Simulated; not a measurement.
# ErB6, r2SCAN: a self-consistent calculation at fixed positions

Program: an electronic-structure code (development build), plane waves with its own PAW datasets. The cell is strained, with displaced atoms. It was generated, and needn't be a real material.

## Input

Lengths are in Å, energies in eV and positions fractional. Keys for the starting density, mixing and convergence are left out.

```yaml
crystal:
  lattice:
    - [4.080549, 0.046573, -0.07301]
    - [0.046573, 4.164489, -0.022197]
    - [-0.07301, -0.022197, 4.231241]
  atoms:
    - { symbol: Er, position: [0.007237, 0.017196, 0.005295] }
    - { symbol: B, position: [0.521337, 0.473864, 0.214413] }
    - { symbol: B, position: [0.485762, 0.522416, 0.786053] }
    - { symbol: B, position: [0.229488, 0.495942, 0.52066] }
    - { symbol: B, position: [0.80493, 0.491864, 0.488065] }
    - { symbol: B, position: [0.495864, 0.202875, 0.491207] }
    - { symbol: B, position: [0.48226, 0.764118, 0.479514] }
kpoints:
  mp_grid: { grid: [5, 4, 4], shift: [0.0, 0.0, 0.5] }
magnetization:
  spin_polarized: false
scf:
  occupations: { method: fermi_dirac, width: 0.0189 }
  lower_state_search: standard
hamiltonian:
  pseudopotentials: { kind: paw }
  xc: r2scan
basis:
  ecutwfc: 500
```

## Result

- Free energy: -13037.5768 eV per cell, -1862.5110 eV per atom (its zero depends on the PAW datasets)
- Energy extrapolated to zero smearing: -13037.5550 eV per cell
- Valence electrons: 40
- k-points at the start of the run: 40
- Spin: not polarised

Electrons near each atom are the smooth valence density's integral over a sphere (radii in Å: Er 1.40, B 1.15). The spheres may overlap, only waves up to 11 Å⁻¹ are summed, and the values aren't ionic charges.

| Atom | Electrons |
|---|---|
| Er 1 | 19.87 |
| B 2 | 3.74 |
| B 3 | 3.66 |
| B 4 | 4.07 |
| B 5 | 3.61 |
| B 6 | 3.62 |
| B 7 | 3.85 |

Long-wave Fourier components of the smooth valence density, as its integral over the cell times exp(-iG·r), in electrons:

| h k l | d, Å | Re | Im |
|---|---|---|---|
| 0 0 1 | 4.229 | 9.89 | -0.86 |
| 0 1 0 | 4.163 | 9.69 | -1.99 |
| 1 0 0 | 4.078 | 9.93 | -1.09 |
| 1 0 -1 | 2.988 | 15.5 | -0.12 |
| 0 1 -1 | 2.982 | 16.5 | -0.92 |
| 0 1 1 | 2.952 | 15.6 | -2.14 |
| 1 1 0 | 2.946 | 16.0 | -2.26 |
| 1 0 1 | 2.885 | 16.1 | -0.55 |
| 1 -1 0 | 2.881 | 15.5 | 0.98 |
| 1 1 -1 | 2.455 | 14.0 | -1.52 |
| 1 -1 -1 | 2.401 | 14.3 | 0.95 |
| 1 1 1 | 2.382 | 12.9 | -2.29 |
| 1 -1 1 | 2.362 | 12.8 | 0.26 |
| 0 0 2 | 2.115 | 12.3 | -0.55 |

This state isn't known to be the ground state.
